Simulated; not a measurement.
# Cl2N2Ni2, a composed functional: a self-consistent calculation at fixed positions

Program: an electronic-structure code (development build), plane waves with its own PAW datasets. The cell is a known structure type with other elements put in, at an estimated volume. It was generated, and needn't be a real material.

## Input

Lengths are in Å, energies in eV and positions fractional. Keys for the starting density, mixing and convergence are left out.

```yaml
crystal:
  lattice:
    - [3.79198534, 0.0, 0.0]
    - [0.0, 3.13799565, 0.0]
    - [0.0, 0.0, 7.51558532]
  atoms:
    - { symbol: Cl, position: [0.0, 0.0, 0.33] }
    - { symbol: Cl, position: [0.5, 0.5, 0.67] }
    - { symbol: "N", position: [0.0, 0.0, 0.95] }
    - { symbol: "N", position: [0.5, 0.5, 0.05] }
    - { symbol: Ni, position: [0.0, 0.5, 0.1], spin: 2.0 }
    - { symbol: Ni, position: [0.5, 0.0, 0.9], spin: -2.0 }
kpoints:
  mp_grid: { grid: [5, 6, 3], shift: [0, 0, 0] }
magnetization:
  spin_polarized: true
scf:
  occupations: { method: fermi_dirac, width: 0.0775 }
hamiltonian:
  pseudopotentials: { kind: paw }
  xc:
    exchange: pbe
    correlation: pbe
    exx: { coeff: 0.106, omega: 0.32 }
basis:
  ecutwfc: 420
```

## Result

- Free energy: -14603.2191 eV per cell, -2433.8699 eV per atom (its zero depends on the PAW datasets)
- Energy extrapolated to zero smearing: -14603.2044 eV per cell
- Valence electrons: 60
- k-points at the start of the run: 24
- Spin: collinear
- Total spin moment of the cell: about 0.0 μB

Electrons near each atom are the smooth valence density's integral over a sphere (radii in Å: Cl 1.28, N 1.02, Ni 1.38). The spheres may overlap, only waves up to 11 Å⁻¹ are summed, and the values aren't ionic charges. The spin moments are the program's own, from other spheres that don't overlap.

| Atom | Electrons | Spin moment, μB |
|---|---|---|
| Cl 1 | 6.17 | -0.01 |
| Cl 2 | 6.17 | -0.01 |
| N 3 | 4.77 | -0.21 |
| N 4 | 4.77 | -0.21 |
| Ni 5 | 18.43 | 0.26 |
| Ni 6 | 18.43 | 0.26 |

Long-wave Fourier components of the smooth valence density, as its integral over the cell times exp(-iG·r), in electrons:

| h k l | d, Å | Re | Im |
|---|---|---|---|
| 0 0 1 | 7.516 | 30.3 | 0.00 |
| 0 0 2 | 3.758 | 10.5 | 0.00 |
| 1 0 1 | 3.385 | 0.00 | -21.4 |
| 1 0 -1 | 3.385 | 0.00 | 21.4 |
| 0 1 1 | 2.896 | 0.00 | 11.7 |
| 0 1 -1 | 2.896 | 0.00 | -11.7 |
| 1 0 2 | 2.669 | 0.00 | -15.8 |
| 1 0 -2 | 2.669 | 0.00 | 15.8 |
| 0 0 3 | 2.505 | 1.01 | 0.00 |
| 1 1 0 | 2.418 | -13.9 | 0.00 |
| 1 -1 0 | 2.418 | -13.9 | 0.00 |
| 0 1 2 | 2.409 | 0.00 | 29.8 |
| 0 1 -2 | 2.409 | 0.00 | -29.8 |
| 1 1 1 | 2.301 | -16.0 | 0.00 |

This state isn't known to be the ground state.
